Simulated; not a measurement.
# Tb2Ge2S8K2, a composed functional: a self-consistent calculation at fixed positions

Program: an electronic-structure code (development build), plane waves with its own PAW datasets. The cell is strained, with displaced atoms. It was generated, and needn't be a real material.

## Input

Lengths are in Å, energies in eV and positions fractional. Keys for the starting density, mixing and convergence are left out.

```yaml
crystal:
  lattice:
    - [6.376828, 0.043607, -0.031487]
    - [0.04478, 6.674338, -0.015987]
    - [-2.664655, -0.03768, 8.21817]
  atoms:
    - { symbol: Tb, position: [0.232032, 0.136324, 0.551637] }
    - { symbol: Tb, position: [0.770886, 0.63554, 0.456228] }
    - { symbol: Ge, position: [0.217898, 0.605741, 0.321052] }
    - { symbol: Ge, position: [0.789159, 0.101532, 0.679787] }
    - { symbol: S, position: [0.010856, 0.871279, 0.292534] }
    - { symbol: S, position: [0.985443, 0.37075, 0.703848] }
    - { symbol: S, position: [0.021943, 0.866368, 0.728191] }
    - { symbol: S, position: [0.986537, 0.365024, 0.280578] }
    - { symbol: S, position: [0.573701, 0.103995, 0.838601] }
    - { symbol: S, position: [0.42359, 0.596984, 0.154983] }
    - { symbol: S, position: [0.572587, 0.044212, 0.424193] }
    - { symbol: S, position: [0.436964, 0.533191, 0.575678] }
    - { symbol: K, position: [0.266329, 0.118685, 0.06515] }
    - { symbol: K, position: [0.734815, 0.615391, 0.941399] }
kpoints:
  mp_grid: { grid: [3, 3, 3], shift: [0.5, 0.0, 0.0] }
magnetization:
  spin_polarized: false
scf:
  occupations: { method: gaussian, width: 0.0201 }
  lower_state_search: "off"
hamiltonian:
  pseudopotentials: { kind: paw }
  xc: { exchange: { slater: 0.58, pbe: 0.42 }, correlation: pbesol }
basis:
  ecutwfc: 420
```

## Result

- Free energy: -38075.2437 eV per cell, -2719.6603 eV per atom (its zero depends on the PAW datasets)
- Energy extrapolated to zero smearing: -38075.2274 eV per cell
- Valence electrons: 132
- k-points at the start of the run: 14
- Spin: not polarised

Electrons near each atom are the smooth valence density's integral over a sphere (radii in Å: Tb 1.40, Ge 1.40, S 1.32, K 1.40). The spheres may overlap, only waves up to 11 Å⁻¹ are summed, and the values aren't ionic charges.

| Atom | Electrons |
|---|---|
| Tb 1 | 16.82 |
| Tb 2 | 16.80 |
| Ge 3 | 13.55 |
| Ge 4 | 13.62 |
| S 5 | 5.36 |
| S 6 | 5.38 |
| S 7 | 5.43 |
| S 8 | 5.39 |
| S 9 | 5.30 |
| S 10 | 5.28 |
| S 11 | 5.32 |
| S 12 | 5.31 |
| K 13 | 7.82 |
| K 14 | 7.82 |

Long-wave Fourier components of the smooth valence density, as its integral over the cell times exp(-iG·r), in electrons:

| h k l | d, Å | Re | Im |
|---|---|---|---|
| 0 0 1 | 8.205 | -38.0 | 0.66 |
| 0 1 0 | 6.674 | -0.15 | -0.48 |
| 1 0 0 | 6.056 | 9.77 | -0.11 |
| 1 0 -1 | 5.820 | 10.8 | -0.69 |
| 0 1 -1 | 5.189 | -19.5 | -21.1 |
| 0 1 1 | 5.165 | 19.7 | 21.6 |
| 1 1 0 | 4.510 | -12.6 | -5.47 |
| 1 -1 0 | 4.460 | 13.5 | -6.10 |
| 1 1 -1 | 4.418 | 6.19 | -1.96 |
| 1 -1 -1 | 4.356 | -6.80 | -2.69 |
| 1 0 1 | 4.275 | -25.1 | 0.03 |
| 0 0 2 | 4.102 | 5.53 | -1.33 |
| 1 0 -2 | 4.033 | -2.74 | 1.10 |
| 1 1 1 | 3.609 | 8.13 | 3.04 |

This state isn't known to be the ground state.
